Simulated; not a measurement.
# Rb2N2F12, a composed functional: a self-consistent calculation at fixed positions

Program: an electronic-structure code (development build), plane waves with its own PAW datasets. The cell is a known structure type with other elements put in, then strained and with its atoms displaced. It was generated, and needn't be a real material.

## Input

Lengths are in Å, energies in eV and positions fractional. Keys for the starting density, mixing and convergence are left out.

```yaml
crystal:
  lattice:
    - [3.699481, 5.75322, -0.164403]
    - [3.911096, -5.894853, 0.137763]
    - [0.0194, 0.147271, -5.672215]
  atoms:
    - { symbol: Rb, position: [0.24047, 0.748314, 0.561451] }
    - { symbol: Rb, position: [0.739203, 0.248627, 0.449193] }
    - { symbol: "N", position: [0.496147, 0.00785, 0.97589] }
    - { symbol: "N", position: [0.998569, 0.494001, 0.996072] }
    - { symbol: F, position: [0.431114, 0.553087, 0.854108] }
    - { symbol: F, position: [0.085531, 0.933077, 0.865467] }
    - { symbol: F, position: [0.55644, 0.420013, 0.14781] }
    - { symbol: F, position: [0.935037, 0.083309, 0.133905] }
    - { symbol: F, position: [0.686573, 0.936421, 0.766455] }
    - { symbol: F, position: [0.799729, 0.562436, 0.760835] }
    - { symbol: F, position: [0.929057, 0.673775, 0.259399] }
    - { symbol: F, position: [0.577222, 0.820007, 0.251877] }
    - { symbol: F, position: [0.326336, 0.080117, 0.245771] }
    - { symbol: F, position: [0.192435, 0.440868, 0.241054] }
    - { symbol: F, position: [0.068832, 0.301986, 0.75963] }
    - { symbol: F, position: [0.430692, 0.19704, 0.741522] }
kpoints:
  mp_grid: { grid: [3, 3, 3], shift: [0.5, 0.0, 0.5] }
magnetization:
  spin_polarized: false
scf:
  occupations: { method: fermi_dirac }
  lower_state_search: "off"
hamiltonian:
  pseudopotentials: { kind: paw }
  xc: { exchange: r2scan, correlation: pbesol }
basis:
  ecutwfc: 500
```

## Result

- Free energy: -17034.3828 eV per cell, -1064.6489 eV per atom (its zero depends on the PAW datasets)
- Energy extrapolated to zero smearing: -17033.9161 eV per cell
- Valence electrons: 112
- k-points at the start of the run: 14
- Spin: not polarised

Electrons near each atom are the smooth valence density's integral over a sphere (radii in Å: Rb 1.40, N 1.02, F 0.96). The spheres may overlap, only waves up to 11 Å⁻¹ are summed, and the values aren't ionic charges.

| Atom | Electrons |
|---|---|
| Rb 1 | 7.50 |
| Rb 2 | 7.51 |
| N 3 | 3.84 |
| N 4 | 3.83 |
| F 5 | 6.35 |
| F 6 | 6.38 |
| F 7 | 6.35 |
| F 8 | 6.36 |
| F 9 | 6.45 |
| F 10 | 6.44 |
| F 11 | 6.46 |
| F 12 | 6.43 |
| F 13 | 6.44 |
| F 14 | 6.44 |
| F 15 | 6.43 |
| F 16 | 6.44 |

Long-wave Fourier components of the smooth valence density, as its integral over the cell times exp(-iG·r), in electrons:

| h k l | d, Å | Re | Im |
|---|---|---|---|
| 0 1 0 | 6.477 | -0.89 | -3.13 |
| 1 0 0 | 6.261 | -1.61 | -0.57 |
| 1 -1 0 | 5.815 | -3.35 | -1.46 |
| 0 0 1 | 5.666 | 13.1 | 1.04 |
| 0 1 -1 | 4.312 | -0.22 | -2.22 |
| 1 0 1 | 4.276 | 0.77 | -0.85 |
| 0 1 1 | 4.219 | 1.07 | -0.41 |
| 1 -1 1 | 4.168 | 13.9 | 2.24 |
| 1 0 -1 | 4.130 | 0.93 | -0.47 |
| 1 -1 -1 | 3.957 | 12.7 | 0.84 |
| 1 1 0 | 3.803 | -7.66 | 1.47 |
| 1 -2 0 | 3.507 | -1.30 | 2.50 |
| 2 -1 0 | 3.403 | -2.30 | 0.82 |
| 0 2 0 | 3.238 | 10.1 | -0.88 |

This state isn't known to be the ground state.
